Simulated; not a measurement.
# Fe2Se4, r2SCAN +U: a self-consistent calculation at fixed positions

Program: an electronic-structure code (development build), plane waves with its own PAW datasets. The cell is a crystal's, with a point defect. It was generated, and needn't be a real material.

## Input

Lengths are in Å, energies in eV and positions fractional. Keys for the starting density, mixing and convergence are left out.

```yaml
crystal:
  lattice:
    - [4.86165, 0.025668, 0.00347]
    - [0.030904, 5.894812, 0.026167]
    - [0.00259, 0.016223, 3.641239]
  atoms:
    - { symbol: Fe, position: [0.984959, 0.98087, 0.957509], spin: 4.0 }
    - { symbol: Se, position: [0.534136, 0.490648, 0.540316] }
    - { symbol: Se, position: [0.20683, 0.368136, 0.008012] }
    - { symbol: Se, position: [0.803053, 0.633538, 0.023427] }
    - { symbol: Se, position: [0.712489, 0.135059, 0.507035] }
    - { symbol: Fe, position: [0.293069, 0.854442, 0.502058], spin: 4.0 }
kpoints:
  mp_grid: { grid: [4, 3, 5], shift: [0.0, 0.0, 0.0] }
magnetization:
  spin_polarized: true
scf:
  occupations: { method: fermi_dirac }
hamiltonian:
  pseudopotentials: { kind: paw }
  xc: r2scan
  hubbard:
    projectors: all-electron-ortho-atomic
    sites: [{ species: Fe, l: d, u_eff: 6.72 }]
basis:
  ecutwfc: 500
```

## Result

- Free energy: -30875.0747 eV per cell, -5145.8458 eV per atom (its zero depends on the PAW datasets)
- Energy extrapolated to zero smearing: -30875.0440 eV per cell
- Valence electrons: 96
- k-points at the start of the run: 31
- Spin: collinear
- Total spin moment of the cell: about 5.9 μB

Electrons near each atom are the smooth valence density's integral over a sphere (radii in Å: Fe 1.40, Se 1.40). The spheres may overlap, only waves up to 11 Å⁻¹ are summed, and the values aren't ionic charges. The spin moments are the program's own, from other spheres that don't overlap.

| Atom | Electrons | Spin moment, μB |
|---|---|---|
| Fe 1 | 15.93 | 2.63 |
| Se 2 | 15.51 | 0.01 |
| Se 3 | 15.17 | -0.01 |
| Se 4 | 15.38 | -0.01 |
| Se 5 | 15.39 | 0.00 |
| Fe 6 | 15.40 | 2.78 |

Long-wave Fourier components of the smooth valence density, as its integral over the cell times exp(-iG·r), in electrons:

| h k l | d, Å | Re | Im |
|---|---|---|---|
| 0 1 0 | 5.894 | -0.56 | 1.73 |
| 1 0 0 | 4.861 | 1.86 | 3.75 |
| 1 1 0 | 3.770 | 17.0 | 1.54 |
| 1 -1 0 | 3.731 | 14.2 | -2.85 |
| 0 0 1 | 3.641 | -0.17 | 4.68 |
| 0 1 1 | 3.110 | -6.62 | 3.26 |
| 0 1 -1 | 3.086 | -8.21 | -1.16 |
| 0 2 0 | 2.947 | 15.3 | 4.19 |
| 1 0 1 | 2.916 | 32.5 | -1.26 |
| 1 0 -1 | 2.912 | 32.9 | -0.47 |
| 1 1 1 | 2.628 | -30.2 | 12.1 |
| 1 -1 -1 | 2.612 | 29.7 | -2.21 |
| 1 1 -1 | 2.610 | -28.4 | -2.49 |
| 1 -1 1 | 2.600 | 29.1 | 5.12 |

A later search on this cell and these settings reached a state 5.6 meV per atom lower, so the state above isn't the ground state.
